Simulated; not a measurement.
# Fe2O6Ba2, PBE +U: a self-consistent calculation at fixed positions

Program: an electronic-structure code (development build), plane waves with its own PAW datasets. The cell is a known structure type with other elements put in, at an estimated volume. It was generated, and needn't be a real material.

## Input

Lengths are in Å, energies in eV and positions fractional. Keys for the starting density, mixing and convergence are left out.

```yaml
crystal:
  lattice:
    - [0.0, 3.87877977, 3.87877977]
    - [3.87877977, 0.0, 3.87877977]
    - [3.87877977, 3.87877977, 0.0]
  atoms:
    - { symbol: Fe, position: [0.0, 0.0, 0.0], spin: 2.8 }
    - { symbol: Fe, position: [0.5, 0.5, 0.5], spin: -2.8 }
    - { symbol: O, position: [0.75, 0.25, 0.25] }
    - { symbol: O, position: [0.25, 0.75, 0.75] }
    - { symbol: O, position: [0.25, 0.75, 0.25] }
    - { symbol: O, position: [0.75, 0.25, 0.75] }
    - { symbol: O, position: [0.25, 0.25, 0.75] }
    - { symbol: O, position: [0.75, 0.75, 0.25] }
    - { symbol: Ba, position: [0.25, 0.25, 0.25] }
    - { symbol: Ba, position: [0.75, 0.75, 0.75] }
  symmetry: { detect: false, time_reversal: true }
kpoints:
  mp_grid: { grid: [4, 4, 4], shift: [0.0, 0.0, 0.0] }
magnetization:
  spin_polarized: true
scf:
  occupations: { method: gaussian, width: 0.0233 }
hamiltonian:
  pseudopotentials: { kind: paw }
  xc: pbe
  hubbard:
    projectors: all-electron-ortho-atomic
    sites: [{ species: Fe, l: d, u_eff: 2.19 }]
basis:
  ecutwfc: 420
```

## Result

- Free energy: -24265.7530 eV per cell, -2426.5753 eV per atom (its zero depends on the PAW datasets)
- Energy extrapolated to zero smearing: -24265.7523 eV per cell
- Valence electrons: 88
- k-points at the start of the run: 36
- Spin: collinear
- Total spin moment of the cell: about -7.6 μB

Electrons near each atom are the smooth valence density's integral over a sphere (radii in Å: Fe 1.40, O 0.95, Ba 1.40). The spheres may overlap, only waves up to 11 Å⁻¹ are summed, and the values aren't ionic charges. The spin moments are the program's own, from other spheres that don't overlap.

| Atom | Electrons | Spin moment, μB |
|---|---|---|
| Fe 1 | 16.48 | -3.10 |
| Fe 2 | 16.48 | -3.10 |
| O 3 | 5.68 | -0.12 |
| O 4 | 5.68 | -0.12 |
| O 5 | 5.68 | -0.12 |
| O 6 | 5.68 | -0.12 |
| O 7 | 5.68 | -0.12 |
| O 8 | 5.68 | -0.12 |
| Ba 9 | 7.51 | -0.02 |
| Ba 10 | 7.51 | -0.02 |

Long-wave Fourier components of the smooth valence density, as its integral over the cell times exp(-iG·r), in electrons:

| h k l | d, Å | Re | Im |
|---|---|---|---|
| 1 1 0 | 3.879 | 25.1 | 0.00 |
| 0 1 1 | 3.879 | 25.1 | 0.00 |
| 1 0 1 | 3.879 | 25.1 | 0.00 |
| 1 -1 0 | 2.743 | 18.5 | 0.00 |
| 0 1 -1 | 2.743 | 18.5 | 0.00 |
| 1 0 -1 | 2.743 | 18.5 | 0.00 |
| 1 2 1 | 2.743 | 18.5 | 0.00 |
| 2 1 1 | 2.743 | 18.5 | 0.00 |
| 1 1 2 | 2.743 | 18.5 | 0.00 |
| 0 2 0 | 2.239 | -5.73 | 0.00 |
| 2 0 0 | 2.239 | -5.73 | 0.00 |
| 0 0 2 | 2.239 | -5.73 | 0.00 |
| 2 2 2 | 2.239 | -5.73 | 0.00 |
| 2 2 0 | 1.939 | 35.0 | 0.00 |

This state isn't known to be the ground state.
